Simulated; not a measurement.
# F3BaTb, PBEsol with spin-orbit coupling: a self-consistent calculation at fixed positions

Program: an electronic-structure code (development build), plane waves with its own PAW datasets. The cell is a known structure type with other elements put in, at an estimated volume. It was generated, and needn't be a real material.

## Input

Lengths are in Å, energies in eV and positions fractional. Keys for the starting density, mixing and convergence are left out.

```yaml
crystal:
  lattice:
    - [4.45847295, 0.0, 0.0]
    - [0.0, 4.45847295, 0.0]
    - [0.0, 0.0, 4.45847295]
  atoms:
    - { symbol: F, position: [0.0, 0.5, 0.5] }
    - { symbol: F, position: [0.5, 0.0, 0.5] }
    - { symbol: F, position: [0.5, 0.5, 0.0] }
    - { symbol: Ba, position: [0.0, 0.0, 0.0] }
    - { symbol: Tb, position: [0.5, 0.5, 0.5], spin: 6, spin_axis: [1.0, 0.0, 0.0] }
kpoints:
  mp_grid: { grid: [4, 4, 4], shift: [0.5, 0.5, 0.5] }
magnetization:
  noncollinear: true
  spin_orbit: true
scf:
  occupations: { method: fermi_dirac, width: 0.0473 }
hamiltonian:
  pseudopotentials: { kind: paw_fr }
  xc: pbesol
basis:
  ecutwfc: 420
```

## Result

- Free energy: -18122.5002 eV per cell, -3624.5000 eV per atom (its zero depends on the PAW datasets)
- Energy extrapolated to zero smearing: -18122.4740 eV per cell
- Valence electrons: 50
- k-points at the start of the run: 6
- Spin: spinor wavefunctions
- Total spin moment of the cell: about (4.2, 0.0, 0.0) μB

Electrons near each atom are the smooth valence density's integral over a sphere (radii in Å: F 0.96, Ba 1.40, Tb 1.40). The spheres may overlap, only waves up to 11 Å⁻¹ are summed, and the values aren't ionic charges. The spin moments are the program's own, under a smooth weight round each atom that overlaps its neighbours', so an atom can show some of a neighbour's spin and they needn't add up to the total.

| Atom | Electrons | Spin moment (x, y, z), μB |
|---|---|---|
| F 1 | 6.72 | 0.06, 0.00, 0.00 |
| F 2 | 6.72 | 0.05, 0.00, 0.00 |
| F 3 | 6.72 | 0.05, 0.00, 0.00 |
| Ba 4 | 7.42 | -0.20, 0.00, 0.00 |
| Tb 5 | 17.07 | 5.12, 0.00, 0.00 |

Long-wave Fourier components of the smooth valence density, as its integral over the cell times exp(-iG·r), in electrons:

| h k l | d, Å | Re | Im |
|---|---|---|---|
| 0 0 1 | 4.458 | -15.1 | 0.00 |
| 0 1 0 | 4.458 | -15.1 | 0.00 |
| 1 0 0 | 4.458 | -15.1 | 0.00 |
| 0 1 1 | 3.153 | 10.2 | 0.00 |
| 0 1 -1 | 3.153 | 10.2 | 0.00 |
| 1 0 1 | 3.153 | 10.2 | 0.00 |
| 1 0 -1 | 3.153 | 10.2 | 0.00 |
| 1 1 0 | 3.153 | 10.2 | 0.00 |
| 1 -1 0 | 3.153 | 10.2 | 0.00 |
| 1 1 1 | 2.574 | 7.01 | 0.00 |
| 1 1 -1 | 2.574 | 7.01 | 0.00 |
| 1 -1 1 | 2.574 | 7.01 | 0.00 |
| 1 -1 -1 | 2.574 | 7.01 | 0.00 |
| 0 0 2 | 2.229 | 23.9 | 0.00 |

This state isn't known to be the ground state. An open f shell has many self-consistent states, and a run often ends in a higher one.
